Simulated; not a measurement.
# Tl2Sc6B2, r2SCAN: a self-consistent calculation at fixed positions

Program: an electronic-structure code (development build), plane waves with its own PAW datasets. The cell is strained, with displaced atoms. It was generated, and needn't be a real material.

## Input

Lengths are in Å, energies in eV and positions fractional. Keys for the starting density, mixing and convergence are left out.

```yaml
crystal:
  lattice:
    - [9.189152, 0.049653, 0.020388]
    - [0.024827, 4.501731, -8.5e-05]
    - [0.010194, -8.5e-05, 4.525216]
  atoms:
    - { symbol: Tl, position: [0.010379, 0.982883, 0.969376] }
    - { symbol: Tl, position: [0.4998, 0.026149, 0.97808] }
    - { symbol: Sc, position: [0.02612, 0.540354, 0.481421] }
    - { symbol: Sc, position: [0.500192, 0.55873, 0.488924] }
    - { symbol: Sc, position: [0.249948, 0.998768, 0.512969] }
    - { symbol: Sc, position: [0.754319, 0.069481, 0.424289] }
    - { symbol: Sc, position: [0.287966, 0.454838, 0.01487] }
    - { symbol: Sc, position: [0.747351, 0.46922, 0.957201] }
    - { symbol: B, position: [0.256852, 0.468223, 0.507932] }
    - { symbol: B, position: [0.758047, 0.521626, 0.470783] }
kpoints:
  mp_grid: { grid: [2, 4, 4], shift: [0.0, 0.5, 0.5] }
magnetization:
  spin_polarized: false
scf:
  occupations: { method: fermi_dirac, width: 0.04 }
  lower_state_search: "off"
hamiltonian:
  pseudopotentials: { kind: paw }
  xc: r2scan
basis:
  ecutwfc: 500
```

## Result

- Free energy: -36076.3093 eV per cell, -3607.6309 eV per atom (its zero depends on the PAW datasets)
- Energy extrapolated to zero smearing: -36076.2941 eV per cell
- Valence electrons: 98
- k-points at the start of the run: 16
- Spin: not polarised

Electrons near each atom are the smooth valence density's integral over a sphere (radii in Å: Tl 1.40, Sc 1.40, B 1.15). The spheres may overlap, only waves up to 11 Å⁻¹ are summed, and the values aren't ionic charges.

| Atom | Electrons |
|---|---|
| Tl 1 | 11.47 |
| Tl 2 | 11.58 |
| Sc 3 | 9.65 |
| Sc 4 | 9.66 |
| Sc 5 | 9.77 |
| Sc 6 | 9.77 |
| Sc 7 | 9.74 |
| Sc 8 | 9.68 |
| B 9 | 3.18 |
| B 10 | 3.04 |

Long-wave Fourier components of the smooth valence density, as its integral over the cell times exp(-iG·r), in electrons:

| h k l | d, Å | Re | Im |
|---|---|---|---|
| 1 0 0 | 9.189 | -2.45 | -2.18 |
| 2 0 0 | 4.594 | -1.50 | 0.47 |
| 0 0 1 | 4.525 | -1.48 | -0.35 |
| 0 1 0 | 4.502 | -1.51 | -3.07 |
| 1 0 1 | 4.067 | -0.24 | 1.70 |
| 1 1 0 | 4.060 | 4.37 | 1.57 |
| 1 0 -1 | 4.052 | -4.07 | 1.40 |
| 1 -1 0 | 4.025 | -0.44 | -2.56 |
| 2 1 0 | 3.233 | 7.14 | 7.86 |
| 2 0 1 | 3.231 | 6.06 | 6.20 |
| 2 0 -1 | 3.217 | 5.07 | 0.63 |
| 2 -1 0 | 3.198 | 3.72 | -10.9 |
| 0 1 -1 | 3.192 | 6.60 | -5.34 |
| 0 1 1 | 3.191 | 5.16 | -4.35 |

This state isn't known to be the ground state.
